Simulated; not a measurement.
# NdCo4Ga, a composed functional: a self-consistent calculation at fixed positions

Program: an electronic-structure code (development build), plane waves with its own PAW datasets. The cell is a crystal's, with a point defect. It was generated, and needn't be a real material.

## Input

Lengths are in Å, energies in eV and positions fractional. Keys for the starting density, mixing and convergence are left out.

```yaml
crystal:
  lattice:
    - [2.661761, 4.542981, -0.025183]
    - [-2.676717, 4.551616, -0.018271]
    - [-0.00546, -0.019817, 4.083579]
  atoms:
    - { symbol: Nd, position: [0.997861, 0.997522, 0.996288], spin: 3.0 }
    - { symbol: Co, position: [0.484931, 0.512677, 0.494909], spin: -3.0 }
    - { symbol: Ga, position: [0.496069, 0.006042, 0.478683] }
    - { symbol: Co, position: [0.998491, 0.489944, 0.495286], spin: -3.0 }
    - { symbol: Co, position: [0.326269, 0.343042, 0.994382], spin: 3.0 }
    - { symbol: Co, position: [0.65666, 0.669407, 0.001213], spin: 3.0 }
kpoints:
  mp_grid: { grid: [2, 2, 3], shift: [0, 0, 0] }
magnetization:
  spin_polarized: true
scf:
  occupations: { method: gaussian, width: 0.0187 }
hamiltonian:
  pseudopotentials: { kind: paw }
  xc:
    exchange: pbe
    correlation: pbe
    exx: { coeff: 0.183, omega: 0.102 }
basis:
  ecutwfc: 420
```

## Result

The hybrid ran on the mesh above. Its density was then corrected to a 4×4×5 mesh, by adding the change that a PBE run showed between the two meshes.

- Free energy: -31615.8706 eV per cell, -5269.3118 eV per atom (its zero depends on the PAW datasets)
- Energy extrapolated to zero smearing: -31615.8701 eV per cell
- Valence electrons: 95
- k-points at the start of the run: 8
- Spin: collinear
- Total spin moment of the cell: about -4.9 μB

Electrons near each atom are the smooth valence density's integral over a sphere (radii in Å: Nd 1.40, Co 1.39, Ga 1.40). The spheres may overlap, only waves up to 11 Å⁻¹ are summed, and the values aren't ionic charges. The spin moments are the program's own, from other spheres that don't overlap.

| Atom | Electrons | Spin moment, μB |
|---|---|---|
| Nd 1 | 11.42 | 3.09 |
| Co 2 | 16.55 | -2.21 |
| Ga 3 | 12.28 | -0.01 |
| Co 4 | 16.50 | -2.26 |
| Co 5 | 16.56 | -2.10 |
| Co 6 | 16.53 | -2.11 |

Long-wave Fourier components of the smooth valence density, as its integral over the cell times exp(-iG·r), in electrons:

| h k l | d, Å | Re | Im |
|---|---|---|---|
| 0 1 0 | 4.611 | -24.2 | 0.58 |
| 1 0 0 | 4.597 | -16.2 | -2.21 |
| 1 1 0 | 4.547 | -15.2 | -0.62 |
| 0 0 1 | 4.083 | -1.42 | -1.69 |
| 1 0 -1 | 3.064 | 2.47 | -0.56 |
| 0 1 -1 | 3.061 | 9.24 | 1.26 |
| 0 1 1 | 3.053 | 10.1 | 0.27 |
| 1 1 -1 | 3.053 | 4.22 | -0.56 |
| 1 0 1 | 3.042 | 3.25 | 1.97 |
| 1 1 1 | 3.024 | 3.17 | 1.80 |
| 1 -1 0 | 2.669 | 20.2 | 4.31 |
| 1 2 0 | 2.640 | 20.1 | 2.42 |
| 2 1 0 | 2.632 | 13.8 | -0.31 |
| 0 2 0 | 2.305 | 23.2 | -0.05 |

This state isn't known to be the ground state. An open f shell has many self-consistent states, and a run often ends in a higher one.
